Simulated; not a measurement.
# ZrSe4Ag2Cs2, PBE with spin-orbit coupling: a self-consistent calculation at fixed positions

Program: an electronic-structure code (development build), plane waves with its own PAW datasets. The cell is a known structure type with other elements put in, at an estimated volume. It was generated, and needn't be a real material.

## Input

Lengths are in Å, energies in eV and positions fractional. Keys for the starting density, mixing and convergence are left out.

```yaml
crystal:
  lattice:
    - [6.306817, 0.0, 0.0]
    - [3.153409, -7.347616, 0.0]
    - [0.0, 0.0, -6.316508]
  atoms:
    - { symbol: Zr, position: [0.0, 0.0, 0.0] }
    - { symbol: Se, position: [0.13618, 0.21242, 0.24098] }
    - { symbol: Se, position: [0.86382, 0.78758, 0.24098] }
    - { symbol: Se, position: [0.3486, 0.78758, 0.75902] }
    - { symbol: Se, position: [0.6514, 0.21242, 0.75902] }
    - { symbol: Ag, position: [0.0, 0.0, 0.5] }
    - { symbol: Ag, position: [0.5, 0.0, 0.0] }
    - { symbol: Cs, position: [0.5, 0.5, 0.2603] }
    - { symbol: Cs, position: [0.0, 0.5, 0.7397] }
kpoints:
  mp_grid: { grid: [3, 3, 3], shift: [0.0, 0.0, 0.5] }
magnetization:
  noncollinear: true
  spin_orbit: true
scf:
  occupations: { method: cold, width: 0.0201 }
hamiltonian:
  pseudopotentials: { kind: paw_fr }
  xc: pbe
basis:
  ecutwfc: 420
```

## Result

- Free energy: -52606.4751 eV per cell, -5845.1639 eV per atom (its zero depends on the PAW datasets)
- Energy extrapolated to zero smearing: -52606.4751 eV per cell
- Valence electrons: 132
- k-points at the start of the run: 8
- Spin: spinor wavefunctions, with every site's spin moment under 0.01 μB

Electrons near each atom are the smooth valence density's integral over a sphere (radii in Å: Zr 1.40, Se 1.40, Ag 1.40, Cs 1.40). The spheres may overlap, only waves up to 11 Å⁻¹ are summed, and the values aren't ionic charges.

| Atom | Electrons |
|---|---|
| Zr 1 | 9.95 |
| Se 2 | 15.00 |
| Se 3 | 15.00 |
| Se 4 | 15.00 |
| Se 5 | 15.00 |
| Ag 6 | 18.00 |
| Ag 7 | 18.02 |
| Cs 8 | 6.69 |
| Cs 9 | 6.69 |

Long-wave Fourier components of the smooth valence density, as its integral over the cell times exp(-iG·r), in electrons:

| h k l | d, Å | Re | Im |
|---|---|---|---|
| 0 1 0 | 7.348 | 45.1 | 0.00 |
| 0 0 1 | 6.316 | 12.3 | 0.00 |
| 1 0 0 | 5.796 | 11.6 | 0.00 |
| 1 1 0 | 5.796 | 11.6 | 0.00 |
| 0 1 1 | 4.790 | 9.98 | 0.00 |
| 0 1 -1 | 4.790 | 9.98 | 0.00 |
| 1 1 1 | 4.270 | -22.4 | 22.4 |
| 1 1 -1 | 4.270 | -22.4 | -22.4 |
| 1 0 1 | 4.270 | -22.4 | -22.4 |
| 1 0 -1 | 4.270 | -22.4 | 22.4 |
| 1 2 0 | 3.869 | 6.30 | 0.00 |
| 1 -1 0 | 3.869 | 6.30 | 0.00 |
| 0 2 0 | 3.674 | 0.47 | 0.00 |
| 1 2 1 | 3.299 | -20.5 | 49.0 |

This state isn't known to be the ground state.
